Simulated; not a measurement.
# Ta4F4Ge4, PBE: a self-consistent calculation at fixed positions

Program: an electronic-structure code (development build), plane waves with its own PAW datasets. The cell is a known structure type with other elements put in, at an estimated volume. It was generated, and needn't be a real material.

## Input

Lengths are in Å, energies in eV and positions fractional. Keys for the starting density, mixing and convergence are left out.

```yaml
crystal:
  lattice:
    - [6.312315, 0.0, 0.0]
    - [0.0, 3.769311, 0.0]
    - [0.0, 0.0, 7.218642]
  atoms:
    - { symbol: Ta, position: [0.01789, 0.25, 0.67656] }
    - { symbol: Ta, position: [0.48211, 0.75, 0.17656] }
    - { symbol: Ta, position: [0.51789, 0.25, 0.82344] }
    - { symbol: Ta, position: [0.98211, 0.75, 0.32344] }
    - { symbol: F, position: [0.15738, 0.25, 0.06922] }
    - { symbol: F, position: [0.34262, 0.75, 0.56922] }
    - { symbol: F, position: [0.65738, 0.25, 0.43078] }
    - { symbol: F, position: [0.84262, 0.75, 0.93078] }
    - { symbol: Ge, position: [0.27997, 0.25, 0.38311] }
    - { symbol: Ge, position: [0.22003, 0.75, 0.88311] }
    - { symbol: Ge, position: [0.77997, 0.25, 0.11689] }
    - { symbol: Ge, position: [0.72003, 0.75, 0.61689] }
kpoints:
  mp_grid: { grid: [3, 5, 3], shift: [0.5, 0.0, 0.5] }
magnetization:
  spin_polarized: false
scf:
  occupations: { method: fermi_dirac }
  lower_state_search: "off"
hamiltonian:
  pseudopotentials: { kind: paw }
  xc: pbe
basis:
  ecutwfc: 420
```

## Result

- Free energy: -60132.4099 eV per cell, -5011.0342 eV per atom (its zero depends on the PAW datasets)
- Energy extrapolated to zero smearing: -60132.2656 eV per cell
- Valence electrons: 136
- k-points at the start of the run: 12
- Spin: not polarised

Electrons near each atom are the smooth valence density's integral over a sphere (radii in Å: Ta 1.40, F 0.96, Ge 1.40). The spheres may overlap, only waves up to 11 Å⁻¹ are summed, and the values aren't ionic charges.

| Atom | Electrons |
|---|---|
| Ta 1 | 11.09 |
| Ta 2 | 11.09 |
| Ta 3 | 11.09 |
| Ta 4 | 11.09 |
| F 5 | 6.65 |
| F 6 | 6.65 |
| F 7 | 6.65 |
| F 8 | 6.65 |
| Ge 9 | 13.15 |
| Ge 10 | 13.15 |
| Ge 11 | 13.15 |
| Ge 12 | 13.15 |

Long-wave Fourier components of the smooth valence density, as its integral over the cell times exp(-iG·r), in electrons:

| h k l | d, Å | Re | Im |
|---|---|---|---|
| 1 0 1 | 4.752 | 1.85 | 0.00 |
| 1 0 -1 | 4.752 | 1.85 | 0.00 |
| 0 0 2 | 3.609 | 0.23 | 0.00 |
| 0 1 1 | 3.341 | -10.8 | 0.00 |
| 0 1 -1 | 3.341 | 10.8 | 0.00 |
| 2 0 0 | 3.156 | -19.2 | 0.00 |
| 1 0 2 | 3.133 | 22.3 | 0.00 |
| 1 0 -2 | 3.133 | -22.3 | 0.00 |
| 1 1 1 | 2.953 | 12.9 | 0.00 |
| 1 1 -1 | 2.953 | 12.9 | 0.00 |
| 1 -1 1 | 2.953 | -12.9 | 0.00 |
| 1 -1 -1 | 2.953 | -12.9 | 0.00 |
| 2 0 1 | 2.892 | 6.28 | 0.00 |
| 2 0 -1 | 2.892 | -6.28 | 0.00 |

This state isn't known to be the ground state.
